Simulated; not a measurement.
# OSbBa3, a composed functional: a self-consistent calculation at fixed positions

Program: an electronic-structure code (development build), plane waves with its own PAW datasets. The cell is a known structure type with other elements put in, then strained and with its atoms displaced. It was generated, and needn't be a real material.

## Input

Lengths are in Å, energies in eV and positions fractional. Keys for the starting density, mixing and convergence are left out.

```yaml
crystal:
  lattice:
    - [5.661176, -0.012847, 0.007412]
    - [-0.012847, 5.41318, -0.005559]
    - [0.007412, -0.005559, 5.354412]
  atoms:
    - { symbol: O, position: [0.499228, 0.510029, 0.498239] }
    - { symbol: Sb, position: [0.997385, 0.995909, 0.00355] }
    - { symbol: Ba, position: [0.997149, 0.503948, 0.499693] }
    - { symbol: Ba, position: [0.506934, 0.002576, 0.503902] }
    - { symbol: Ba, position: [0.501448, 0.496022, 0.996913] }
kpoints:
  mp_grid: { grid: [3, 4, 4], shift: [0.0, 0.0, 0.0] }
magnetization:
  spin_polarized: false
scf:
  occupations: { method: fermi_dirac, width: 0.0221 }
  lower_state_search: "off"
hamiltonian:
  pseudopotentials: { kind: paw }
  xc: { exchange: r2scan, correlation: pbesol }
basis:
  ecutwfc: 500
```

## Result

- Free energy: -25008.4347 eV per cell, -5001.6869 eV per atom (its zero depends on the PAW datasets)
- Energy extrapolated to zero smearing: -25008.4326 eV per cell
- Valence electrons: 51
- k-points at the start of the run: 26
- Spin: not polarised

Electrons near each atom are the smooth valence density's integral over a sphere (radii in Å: O 0.95, Sb 1.40, Ba 1.40). The spheres may overlap, only waves up to 11 Å⁻¹ are summed, and the values aren't ionic charges.

| Atom | Electrons |
|---|---|
| O 1 | 5.65 |
| Sb 2 | 13.09 |
| Ba 3 | 7.38 |
| Ba 4 | 7.40 |
| Ba 5 | 7.41 |

Long-wave Fourier components of the smooth valence density, as its integral over the cell times exp(-iG·r), in electrons:

| h k l | d, Å | Re | Im |
|---|---|---|---|
| 1 0 0 | 5.661 | 0.12 | 0.68 |
| 0 1 0 | 5.413 | 0.24 | 0.58 |
| 0 0 1 | 5.354 | 0.25 | -0.06 |
| 1 -1 0 | 3.921 | 11.1 | 0.01 |
| 1 1 0 | 3.903 | 11.1 | 0.56 |
| 1 0 1 | 3.895 | 11.1 | -0.47 |
| 1 0 -1 | 3.885 | 11.1 | 0.35 |
| 0 1 -1 | 3.811 | 11.0 | -0.08 |
| 0 1 1 | 3.803 | 11.0 | -0.37 |
| 1 -1 1 | 3.169 | 15.7 | -0.75 |
| 1 -1 -1 | 3.159 | 15.6 | -0.21 |
| 1 1 1 | 3.155 | 15.6 | 0.21 |
| 1 1 -1 | 3.154 | 15.5 | 0.75 |
| 2 0 0 | 2.831 | 22.1 | 0.11 |

This state isn't known to be the ground state.
